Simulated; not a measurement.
# I6Pb2H2, r2SCAN: a self-consistent calculation at fixed positions

Program: an electronic-structure code (development build), plane waves with its own PAW datasets. The cell is a known structure type with other elements put in, at an estimated volume. It was generated, and needn't be a real material.

## Input

Lengths are in Å, energies in eV and positions fractional. Keys for the starting density, mixing and convergence are left out.

```yaml
crystal:
  lattice:
    - [3.717152, 6.438294, 0.0]
    - [-3.717152, 6.438294, 0.0]
    - [0.0, 0.0, 8.565517]
  atoms:
    - { symbol: I, position: [0.69118, 0.94259, 0.0] }
    - { symbol: I, position: [0.05741, 0.63377, 0.5] }
    - { symbol: I, position: [0.36623, 0.69118, 0.0] }
    - { symbol: I, position: [0.30882, 0.05741, 0.5] }
    - { symbol: I, position: [0.94259, 0.36623, 0.0] }
    - { symbol: I, position: [0.63377, 0.30882, 0.5] }
    - { symbol: Pb, position: [0.6667, 0.6666, 0.084] }
    - { symbol: Pb, position: [0.3334, 0.3333, 0.584] }
    - { symbol: H, position: [0.6667, 0.6666, 0.232] }
    - { symbol: H, position: [0.3334, 0.3333, 0.732] }
kpoints:
  mp_grid: { grid: [3, 3, 2], shift: [0.0, 0.0, 0.5] }
magnetization:
  spin_polarized: false
scf:
  occupations: { method: fermi_dirac }
  lower_state_search: "off"
hamiltonian:
  pseudopotentials: { kind: paw }
  xc: r2scan
basis:
  ecutwfc: 500
```

## Result

- Free energy: -69022.0548 eV per cell, -6902.2055 eV per atom (its zero depends on the PAW datasets)
- Energy extrapolated to zero smearing: -69022.0548 eV per cell
- Valence electrons: 132
- k-points at the start of the run: 9
- Spin: not polarised

Electrons near each atom are the smooth valence density's integral over a sphere (radii in Å: I 1.40, Pb 1.40, H 0.66). The spheres may overlap, only waves up to 11 Å⁻¹ are summed, and the values aren't ionic charges.

| Atom | Electrons |
|---|---|
| I 1 | 15.44 |
| I 2 | 15.44 |
| I 3 | 15.44 |
| I 4 | 15.44 |
| I 5 | 15.44 |
| I 6 | 15.44 |
| Pb 7 | 13.59 |
| Pb 8 | 13.59 |
| H 9 | 1.08 |
| H 10 | 1.08 |

Long-wave Fourier components of the smooth valence density, as its integral over the cell times exp(-iG·r), in electrons:

| h k l | d, Å | Re | Im |
|---|---|---|---|
| 0 1 0 | 6.438 | -15.5 | 0.00 |
| 1 0 0 | 6.438 | -15.5 | 0.00 |
| 1 1 0 | 6.438 | -15.4 | 0.00 |
| 0 1 1 | 5.147 | 10.9 | 31.4 |
| 0 1 -1 | 5.147 | -10.9 | 31.4 |
| 1 0 1 | 5.147 | 10.9 | 31.4 |
| 1 0 -1 | 5.147 | -10.9 | 31.4 |
| 1 1 1 | 5.146 | -10.9 | -31.4 |
| 1 1 -1 | 5.146 | 10.9 | -31.4 |
| 0 0 2 | 4.283 | 85.3 | -17.6 |
| 1 -1 0 | 3.717 | -12.5 | -0.01 |
| 2 1 0 | 3.717 | -12.5 | -0.01 |
| 1 2 0 | 3.717 | -12.5 | 0.01 |
| 0 1 2 | 3.566 | -5.75 | 7.67 |

This state isn't known to be the ground state.
